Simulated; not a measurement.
# H8Pt2Mg4, a composed functional: a self-consistent calculation at fixed positions

Program: an electronic-structure code (development build), plane waves with its own PAW datasets. The cell is a known structure type with other elements put in, at an estimated volume. It was generated, and needn't be a real material.

## Input

Lengths are in Å, energies in eV and positions fractional. Keys for the starting density, mixing and convergence are left out.

```yaml
crystal:
  lattice:
    - [3.345426, 3.302166, 0.0]
    - [3.345426, -3.302166, 0.0]
    - [0.383138, 0.0, -6.789227]
  atoms:
    - { symbol: H, position: [0.272, 0.272, 0.513] }
    - { symbol: H, position: [0.728, 0.728, 0.487] }
    - { symbol: Pt, position: [0.0, 0.0, 0.0] }
    - { symbol: H, position: [0.253, 0.253, 0.881] }
    - { symbol: H, position: [0.747, 0.747, 0.119] }
    - { symbol: H, position: [0.42, 0.42, 0.284] }
    - { symbol: H, position: [0.58, 0.58, 0.716] }
    - { symbol: H, position: [0.223, 0.777, 0.0] }
    - { symbol: H, position: [0.777, 0.223, 0.0] }
    - { symbol: Pt, position: [0.5, 0.5, 0.5] }
    - { symbol: Mg, position: [0.57, 0.02, 0.755] }
    - { symbol: Mg, position: [0.98, 0.43, 0.245] }
    - { symbol: Mg, position: [0.43, 0.98, 0.245] }
    - { symbol: Mg, position: [0.02, 0.57, 0.755] }
kpoints:
  mp_grid: { grid: [4, 4, 3], shift: [0.0, 0.0, 0.0] }
magnetization:
  spin_polarized: false
scf:
  occupations: { method: fermi_dirac, width: 0.0273 }
  lower_state_search: "off"
hamiltonian:
  pseudopotentials: { kind: paw }
  xc: { exchange: r2scan, correlation: pbe }
basis:
  ecutwfc: 500
```

## Result

- Free energy: -32905.6699 eV per cell, -2350.4050 eV per atom (its zero depends on the PAW datasets)
- Energy extrapolated to zero smearing: -32905.6671 eV per cell
- Valence electrons: 84
- k-points at the start of the run: 17
- Spin: not polarised

Electrons near each atom are the smooth valence density's integral over a sphere (radii in Å: H 0.66, Pt 1.40, Mg 1.40). The spheres may overlap, only waves up to 11 Å⁻¹ are summed, and the values aren't ionic charges.

| Atom | Electrons |
|---|---|
| H 1 | 0.80 |
| H 2 | 0.80 |
| Pt 3 | 17.68 |
| H 4 | 0.67 |
| H 5 | 0.67 |
| H 6 | 0.76 |
| H 7 | 0.76 |
| H 8 | 0.86 |
| H 9 | 0.86 |
| Pt 10 | 17.77 |
| Mg 11 | 8.94 |
| Mg 12 | 8.94 |
| Mg 13 | 8.94 |
| Mg 14 | 8.94 |

Long-wave Fourier components of the smooth valence density, as its integral over the cell times exp(-iG·r), in electrons:

| h k l | d, Å | Re | Im |
|---|---|---|---|
| 0 0 1 | 6.789 | 1.99 | 0.00 |
| 0 1 0 | 4.697 | 0.11 | 0.00 |
| 1 0 0 | 4.697 | 0.11 | 0.00 |
| 0 1 1 | 3.936 | 23.1 | 0.00 |
| 1 0 1 | 3.936 | 23.1 | 0.00 |
| 0 1 -1 | 3.793 | 31.1 | 0.00 |
| 1 0 -1 | 3.793 | 31.1 | 0.00 |
| 0 0 2 | 3.395 | -3.95 | 0.00 |
| 1 1 0 | 3.340 | -1.54 | 0.00 |
| 1 -1 0 | 3.302 | -1.40 | 0.00 |
| 1 1 1 | 3.066 | -13.7 | 0.00 |
| 1 -1 1 | 2.970 | -2.47 | 0.00 |
| 1 -1 -1 | 2.970 | -2.47 | 0.00 |
| 1 1 -1 | 2.932 | 14.8 | 0.00 |

This state isn't known to be the ground state.
